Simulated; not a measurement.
# Ca8F15, r2SCAN: a self-consistent calculation at fixed positions

Program: an electronic-structure code (development build), plane waves with its own PAW datasets. The cell is a crystal's, with a point defect. It was generated, and needn't be a real material.

## Input

Lengths are in Å, energies in eV and positions fractional. Keys for the starting density, mixing and convergence are left out.

```yaml
crystal:
  lattice:
    - [0.0, 5.47911565, 5.47911565]
    - [5.47911565, 0.0, 5.47911565]
    - [5.47911565, 5.47911565, 0.0]
  atoms:
    - { symbol: Ca, position: [0.0, 0.0, 0.0], spin: 0.25 }
    - { symbol: Ca, position: [0.0, 0.0, 0.5], spin: 0.25 }
    - { symbol: Ca, position: [0.0, 0.5, 0.0], spin: 0.25 }
    - { symbol: Ca, position: [0.0, 0.5, 0.5] }
    - { symbol: Ca, position: [0.5, 0.0, 0.0], spin: 0.25 }
    - { symbol: Ca, position: [0.5, 0.0, 0.5] }
    - { symbol: Ca, position: [0.5, 0.5, 0.0] }
    - { symbol: Ca, position: [0.5, 0.5, 0.5] }
    - { symbol: F, position: [0.125, 0.125, 0.125] }
    - { symbol: F, position: [0.125, 0.125, 0.625] }
    - { symbol: F, position: [0.125, 0.625, 0.125] }
    - { symbol: F, position: [0.125, 0.625, 0.625] }
    - { symbol: F, position: [0.625, 0.125, 0.125] }
    - { symbol: F, position: [0.625, 0.125, 0.625] }
    - { symbol: F, position: [0.625, 0.625, 0.125] }
    - { symbol: F, position: [0.625, 0.625, 0.625] }
    - { symbol: F, position: [0.375, 0.375, 0.375] }
    - { symbol: F, position: [0.375, 0.375, 0.875] }
    - { symbol: F, position: [0.375, 0.875, 0.375] }
    - { symbol: F, position: [0.375, 0.875, 0.875] }
    - { symbol: F, position: [0.875, 0.375, 0.375] }
    - { symbol: F, position: [0.875, 0.375, 0.875] }
    - { symbol: F, position: [0.875, 0.875, 0.375] }
kpoints:
  mp_grid: { grid: [3, 3, 3], shift: [0.0, 0.0, 0.0] }
magnetization:
  spin_polarized: true
scf:
  occupations: { method: fermi_dirac, width: 0.0591 }
hamiltonian:
  pseudopotentials: { kind: paw }
  xc: r2scan
basis:
  ecutwfc: 500
```

## Result

- Free energy: -26771.0250 eV per cell, -1163.9576 eV per atom (its zero depends on the PAW datasets)
- Energy extrapolated to zero smearing: -26771.0250 eV per cell
- Valence electrons: 185
- k-points at the start of the run: 4
- Spin: collinear
- Total spin moment of the cell: about 1.0 μB

Electrons near each atom are the smooth valence density's integral over a sphere (radii in Å: Ca 1.40, F 0.96). The spheres may overlap, only waves up to 11 Å⁻¹ are summed, and the values aren't ionic charges. The spin moments are the program's own, from other spheres that don't overlap.

| Atom | Electrons | Spin moment, μB |
|---|---|---|
| Ca 1 | 8.46 | 0.03 |
| Ca 2 | 8.46 | 0.03 |
| Ca 3 | 8.46 | 0.03 |
| Ca 4 | 8.47 | 0.00 |
| Ca 5 | 8.46 | 0.03 |
| Ca 6 | 8.47 | 0.00 |
| Ca 7 | 8.47 | 0.00 |
| Ca 8 | 8.47 | 0.00 |
| F 9 | 6.76 | 0.01 |
| F 10 | 6.76 | 0.01 |
| F 11 | 6.76 | 0.01 |
| F 12 | 6.76 | 0.01 |
| F 13 | 6.76 | 0.01 |
| F 14 | 6.76 | 0.01 |
| F 15 | 6.76 | 0.01 |
| F 16 | 6.77 | 0.00 |
| F 17 | 6.77 | 0.00 |
| F 18 | 6.77 | 0.00 |
| F 19 | 6.77 | 0.00 |
| F 20 | 6.77 | 0.00 |
| F 21 | 6.77 | 0.00 |
| F 22 | 6.77 | 0.00 |
| F 23 | 6.77 | 0.00 |

Long-wave Fourier components of the smooth valence density, as its integral over the cell times exp(-iG·r), in electrons:

| h k l | d, Å | Re | Im |
|---|---|---|---|
| 0 0 1 | 6.327 | -4.68 | -4.68 |
| 0 1 0 | 6.327 | -4.68 | -4.68 |
| 1 0 0 | 6.327 | -4.68 | -4.68 |
| 1 1 1 | 6.327 | 4.68 | -4.68 |
| 0 1 1 | 5.479 | 0.00 | -6.52 |
| 1 0 1 | 5.479 | 0.00 | -6.52 |
| 1 1 0 | 5.479 | 0.00 | -6.52 |
| 1 2 1 | 3.874 | 6.03 | 0.00 |
| 2 1 1 | 3.874 | 6.03 | 0.00 |
| 0 1 -1 | 3.874 | -6.03 | 0.00 |
| 1 0 -1 | 3.874 | -6.03 | 0.00 |
| 1 1 2 | 3.874 | 6.03 | 0.00 |
| 1 -1 0 | 3.874 | -6.03 | 0.00 |
| 1 1 -1 | 3.304 | -4.03 | -4.05 |

This state isn't known to be the ground state.
